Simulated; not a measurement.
# Bi2Os4, a composed functional: a self-consistent calculation at fixed positions

Program: an electronic-structure code (development build), plane waves with its own PAW datasets. The cell is a known structure type with other elements put in, at an estimated volume. It was generated, and needn't be a real material.

## Input

Lengths are in Å, energies in eV and positions fractional. Keys for the starting density, mixing and convergence are left out.

```yaml
crystal:
  lattice:
    - [3.53140704, 0.0, 0.0]
    - [0.0, 3.53140704, 0.0]
    - [0.0, 0.0, 10.02304686]
  atoms:
    - { symbol: Bi, position: [0.25, 0.75, 0.25] }
    - { symbol: Bi, position: [0.75, 0.25, 0.75] }
    - { symbol: Os, position: [0.25, 0.25, 0.3904] }
    - { symbol: Os, position: [0.25, 0.25, 0.8904] }
    - { symbol: Os, position: [0.75, 0.75, 0.6096] }
    - { symbol: Os, position: [0.75, 0.75, 0.1096] }
kpoints:
  mp_grid: { grid: [3, 3, 1], shift: [0, 0, 0] }
magnetization:
  spin_polarized: false
scf:
  occupations: { method: fermi_dirac }
hamiltonian:
  pseudopotentials: { kind: paw }
  xc:
    exchange: pbe
    correlation: pbe
    exx: { coeff: 0.336, omega: 0.108 }
basis:
  ecutwfc: 420
```

## Result

The hybrid ran on the mesh above. Its free energy and density were then corrected to a 5×5×2 mesh, by adding the change that a PBE run showed between the two meshes.

- Free energy: -70322.5715 eV per cell, -11720.4286 eV per atom (its zero depends on the PAW datasets)
- Valence electrons: 94
- k-points at the start of the run: 3
- Spin: not polarised

Electrons near each atom are the smooth valence density's integral over a sphere (radii in Å: Bi 1.40, Os 1.40). The spheres may overlap, only waves up to 11 Å⁻¹ are summed, and the values aren't ionic charges.

| Atom | Electrons |
|---|---|
| Bi 1 | 14.29 |
| Bi 2 | 14.29 |
| Os 3 | 15.15 |
| Os 4 | 15.15 |
| Os 5 | 15.15 |
| Os 6 | 15.15 |

Long-wave Fourier components of the smooth valence density, as its integral over the cell times exp(-iG·r), in electrons:

| h k l | d, Å | Re | Im |
|---|---|---|---|
| 0 0 2 | 5.011 | -13.3 | 0.00 |
| 0 1 1 | 3.331 | 17.6 | 0.00 |
| 0 1 -1 | 3.331 | -17.6 | 0.00 |
| 1 0 1 | 3.331 | -17.6 | 0.00 |
| 1 0 -1 | 3.331 | 17.6 | 0.00 |
| 0 1 2 | 2.887 | 34.4 | 0.00 |
| 0 1 -2 | 2.887 | -34.4 | 0.00 |
| 1 0 2 | 2.887 | 34.4 | 0.00 |
| 1 0 -2 | 2.887 | -34.4 | 0.00 |
| 0 0 4 | 2.506 | -15.0 | 0.00 |
| 1 1 0 | 2.497 | -16.8 | 0.00 |
| 1 -1 0 | 2.497 | 16.8 | 0.00 |
| 0 1 3 | 2.427 | -11.9 | 0.00 |
| 0 1 -3 | 2.427 | 11.9 | 0.00 |

This state isn't known to be the ground state.
